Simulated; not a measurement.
# B2Pr2Pd6, PBE: a self-consistent calculation at fixed positions

Program: an electronic-structure code (development build), plane waves with its own PAW datasets. The cell matches entry 1511296 of the Crystallography Open Database, at 1.019 times its volume per atom.

## Input

Lengths are in Å, energies in eV and positions fractional. Keys for the starting density, mixing and convergence are left out.

```yaml
crystal:
  lattice:
    - [4.22055221, 0.0, 4.22055221]
    - [0.0, 4.22055221, 0.0]
    - [4.22055221, 0.0, -4.22055221]
  atoms:
    - { symbol: B, position: [0.0, 0.5, 0.5] }
    - { symbol: B, position: [0.5, 0.5, 0.0] }
    - { symbol: Pr, position: [0.0, 0.0, 0.0], spin: 2.0 }
    - { symbol: Pr, position: [0.5, 0.0, 0.5], spin: 2.0 }
    - { symbol: Pd, position: [0.25, 0.5, 0.75], spin: 1.0 }
    - { symbol: Pd, position: [0.75, 0.5, 0.25], spin: 1.0 }
    - { symbol: Pd, position: [0.0, 0.0, 0.5], spin: 1.0 }
    - { symbol: Pd, position: [0.5, 0.0, 0.0], spin: 1.0 }
    - { symbol: Pd, position: [0.25, 0.5, 0.25], spin: 1.0 }
    - { symbol: Pd, position: [0.75, 0.5, 0.75], spin: 1.0 }
kpoints:
  mp_grid: { grid: [3, 4, 3], shift: [0.5, 0.5, 0.5] }
magnetization:
  spin_polarized: true
scf:
  occupations: { method: fermi_dirac, width: 0.0418 }
hamiltonian:
  pseudopotentials: { kind: paw }
  xc: pbe
basis:
  ecutwfc: 420
```

## Result

- Free energy: -56022.4268 eV per cell, -5602.2427 eV per atom (its zero depends on the PAW datasets)
- Energy extrapolated to zero smearing: -56022.3810 eV per cell
- Valence electrons: 140
- k-points at the start of the run: 6
- Spin: collinear
- Total spin moment of the cell: about 4.1 μB

Electrons near each atom are the smooth valence density's integral over a sphere (radii in Å: B 1.15, Pr 1.40, Pd 1.40). The spheres may overlap, only waves up to 11 Å⁻¹ are summed, and the values aren't ionic charges. The spin moments are the program's own, from other spheres that don't overlap.

| Atom | Electrons | Spin moment, μB |
|---|---|---|
| B 1 | 3.28 | -0.02 |
| B 2 | 3.28 | -0.02 |
| Pr 3 | 10.58 | 2.07 |
| Pr 4 | 10.58 | 2.07 |
| Pd 5 | 17.61 | -0.02 |
| Pd 6 | 17.61 | -0.02 |
| Pd 7 | 17.61 | -0.04 |
| Pd 8 | 17.61 | -0.04 |
| Pd 9 | 17.61 | -0.02 |
| Pd 10 | 17.61 | -0.02 |

Long-wave Fourier components of the smooth valence density, as its integral over the cell times exp(-iG·r), in electrons:

| h k l | d, Å | Re | Im |
|---|---|---|---|
| 0 1 0 | 4.221 | -16.2 | 0.00 |
| 1 0 1 | 4.221 | -16.2 | 0.00 |
| 1 0 -1 | 4.221 | -16.2 | 0.00 |
| 0 0 2 | 2.984 | -9.35 | 0.00 |
| 1 1 1 | 2.984 | -9.36 | 0.00 |
| 1 1 -1 | 2.984 | -9.36 | 0.00 |
| 1 -1 1 | 2.984 | -9.36 | 0.00 |
| 1 -1 -1 | 2.984 | -9.36 | 0.00 |
| 2 0 0 | 2.984 | -9.35 | 0.00 |
| 0 1 2 | 2.437 | 63.4 | 0.00 |
| 0 1 -2 | 2.437 | 63.4 | 0.00 |
| 2 1 0 | 2.437 | 63.4 | 0.00 |
| 2 -1 0 | 2.437 | 63.4 | 0.00 |
| 0 2 0 | 2.110 | 54.7 | 0.00 |

This state isn't known to be the ground state. An open f shell has many self-consistent states, and a run often ends in a higher one.
